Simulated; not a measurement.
# Dy4Ge4Al2, PBE: a self-consistent calculation at fixed positions

Program: an electronic-structure code (development build), plane waves with its own PAW datasets. The cell matches entry 2208444 of the Crystallography Open Database, at 0.970 times its volume per atom.

## Input

Lengths are in Å, energies in eV and positions fractional. Keys for the starting density, mixing and convergence are left out.

```yaml
crystal:
  lattice:
    - [6.94714868, 0.0, 0.0]
    - [0.0, 6.94714868, 0.0]
    - [0.0, 0.0, 4.24707437]
  atoms:
    - { symbol: Dy, position: [0.17662, 0.67662, 0.5], spin: 2.39 }
    - { symbol: Dy, position: [0.32338, 0.17662, 0.5], spin: 2.39 }
    - { symbol: Dy, position: [0.82338, 0.32338, 0.5], spin: 2.39 }
    - { symbol: Dy, position: [0.67662, 0.82338, 0.5], spin: 2.39 }
    - { symbol: Ge, position: [0.6275, 0.1275, 0.0] }
    - { symbol: Ge, position: [0.8725, 0.6275, 0.0] }
    - { symbol: Ge, position: [0.3725, 0.8725, 0.0] }
    - { symbol: Ge, position: [0.1275, 0.3725, 0.0] }
    - { symbol: Al, position: [0.0, 0.0, 0.0] }
    - { symbol: Al, position: [0.5, 0.5, 0.0] }
kpoints:
  mp_grid: { grid: [3, 3, 4], shift: [0.0, 0.0, 0.0] }
magnetization:
  spin_polarized: true
scf:
  occupations: { method: fermi_dirac, width: 0.0297 }
  lower_state_search: "off"
hamiltonian:
  pseudopotentials: { kind: paw }
  xc: pbe
basis:
  ecutwfc: 420
```

## Result

- Free energy: -60683.1343 eV per cell, -6068.3134 eV per atom (its zero depends on the PAW datasets)
- Valence electrons: 142
- Spin: collinear
- Total spin moment of the cell: about 18.5 μB

Electrons near each atom are the smooth valence density's integral over a sphere (radii in Å: Dy 1.40, Ge 1.40, Al 1.40). The spheres may overlap, only waves up to 11 Å⁻¹ are summed, and the values aren't ionic charges. The spin moments are the program's own, from other spheres that don't overlap.

| Atom | Electrons | Spin moment, μB |
|---|---|---|
| Dy 1 | 17.91 | 4.65 |
| Dy 2 | 17.91 | 4.65 |
| Dy 3 | 17.91 | 4.65 |
| Dy 4 | 17.91 | 4.65 |
| Ge 5 | 13.21 | -0.02 |
| Ge 6 | 13.21 | -0.02 |
| Ge 7 | 13.21 | -0.02 |
| Ge 8 | 13.21 | -0.02 |
| Al 9 | 1.97 | -0.03 |
| Al 10 | 1.97 | -0.03 |

Long-wave Fourier components of the smooth valence density, as the integral over the cell of the density times exp(-iG·r), in electrons:

| h k l | d, Å | Re | Im |
|---|---|---|---|
| 1 1 0 | 4.912 | -32.8 | 0.00 |
| 1 -1 0 | 4.912 | -32.8 | 0.00 |
| 0 0 1 | 4.247 | -13.5 | 0.00 |
| 0 2 0 | 3.474 | -33.1 | 0.00 |
| 2 0 0 | 3.474 | -33.1 | 0.00 |
| 1 1 1 | 3.213 | -7.79 | 0.00 |
| 1 1 -1 | 3.213 | -7.79 | 0.00 |
| 1 -1 1 | 3.213 | -7.79 | 0.00 |
| 1 -1 -1 | 3.213 | -7.79 | 0.00 |
| 1 2 0 | 3.107 | -8.20 | 0.00 |
| 1 -2 0 | 3.107 | 8.20 | 0.00 |
| 2 1 0 | 3.107 | 8.20 | 0.00 |
| 2 -1 0 | 3.107 | -8.20 | 0.00 |
| 0 2 1 | 2.689 | 27.2 | 0.00 |

This state isn't known to be the ground state. An open f shell has many self-consistent states, and a run often ends in a higher one.
